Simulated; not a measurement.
# O6W2, r2SCAN: a self-consistent calculation at fixed positions

Program: an electronic-structure code (development build), plane waves with its own PAW datasets. The cell is strained, with displaced atoms. It was generated, and needn't be a real material.

## Input

Lengths are in Å, energies in eV and positions fractional. Keys for the starting density, mixing and convergence are left out.

```yaml
crystal:
  lattice:
    - [5.54944002, -0.00752846, 0.0499022]
    - [-0.00752846, 5.59195033, 0.0558748]
    - [0.03362428, 0.03764864, 3.69689291]
  atoms:
    - { symbol: O, position: [0.24756311, 0.25007254, 0.48843565] }
    - { symbol: O, position: [0.75312272, 0.74543037, 0.53290994] }
    - { symbol: W, position: [0.25168947, 0.25457792, 0.93279912], spin: 1.0 }
    - { symbol: W, position: [0.74200908, 0.75019392, 0.07674606], spin: 1.0 }
    - { symbol: O, position: [0.00372393, 0.00500558, 0.9900371] }
    - { symbol: O, position: [0.50083029, 0.9970588, 0.01137444] }
    - { symbol: O, position: [0.50501598, 0.50082018, 0.99881925] }
    - { symbol: O, position: [0.00838111, 0.51031863, 0.99459769] }
kpoints:
  mp_grid: { grid: [3, 3, 5], shift: [0.5, 0.5, 0.5] }
magnetization:
  spin_polarized: true
scf:
  occupations: { method: fermi_dirac, width: 0.0713 }
hamiltonian:
  pseudopotentials: { kind: paw }
  xc: r2scan
basis:
  ecutwfc: 500
```

## Result

- Free energy: -24207.2620 eV per cell, -3025.9077 eV per atom (its zero depends on the PAW datasets)
- Energy extrapolated to zero smearing: -24207.2620 eV per cell
- Valence electrons: 64
- k-points at the start of the run: 23
- Spin: collinear, with every site's spin moment under 0.01 μB

Electrons near each atom are the smooth valence density's integral over a sphere (radii in Å: O 0.95, W 1.40). The spheres may overlap, only waves up to 11 Å⁻¹ are summed, and the values aren't ionic charges.

| Atom | Electrons |
|---|---|
| O 1 | 6.01 |
| O 2 | 5.97 |
| W 3 | 13.54 |
| W 4 | 13.41 |
| O 5 | 5.71 |
| O 6 | 5.74 |
| O 7 | 5.75 |
| O 8 | 5.71 |

Long-wave Fourier components of the smooth valence density, as the integral over the cell of the density times exp(-iG·r), in electrons:

| h k l | d, Å | Re | Im |
|---|---|---|---|
| 0 1 0 | 5.591 | -0.45 | 0.33 |
| 1 0 0 | 5.549 | -0.43 | -0.23 |
| 1 -1 0 | 3.944 | 28.0 | 0.45 |
| 1 1 0 | 3.933 | -27.9 | -0.17 |
| 0 0 1 | 3.696 | 25.5 | 0.38 |
| 0 1 1 | 3.112 | 5.14 | -0.21 |
| 1 0 1 | 3.102 | 4.65 | 0.59 |
| 0 1 -1 | 3.055 | -5.18 | 0.48 |
| 1 0 -1 | 3.051 | -5.66 | -1.19 |
| 0 2 0 | 2.796 | -4.48 | -0.56 |
| 2 0 0 | 2.774 | -4.40 | -1.49 |
| 1 1 1 | 2.730 | -3.22 | 0.30 |
| 1 -1 -1 | 2.699 | 2.80 | -0.16 |
| 1 -1 1 | 2.695 | 3.09 | 1.19 |

This state isn't known to be the ground state.
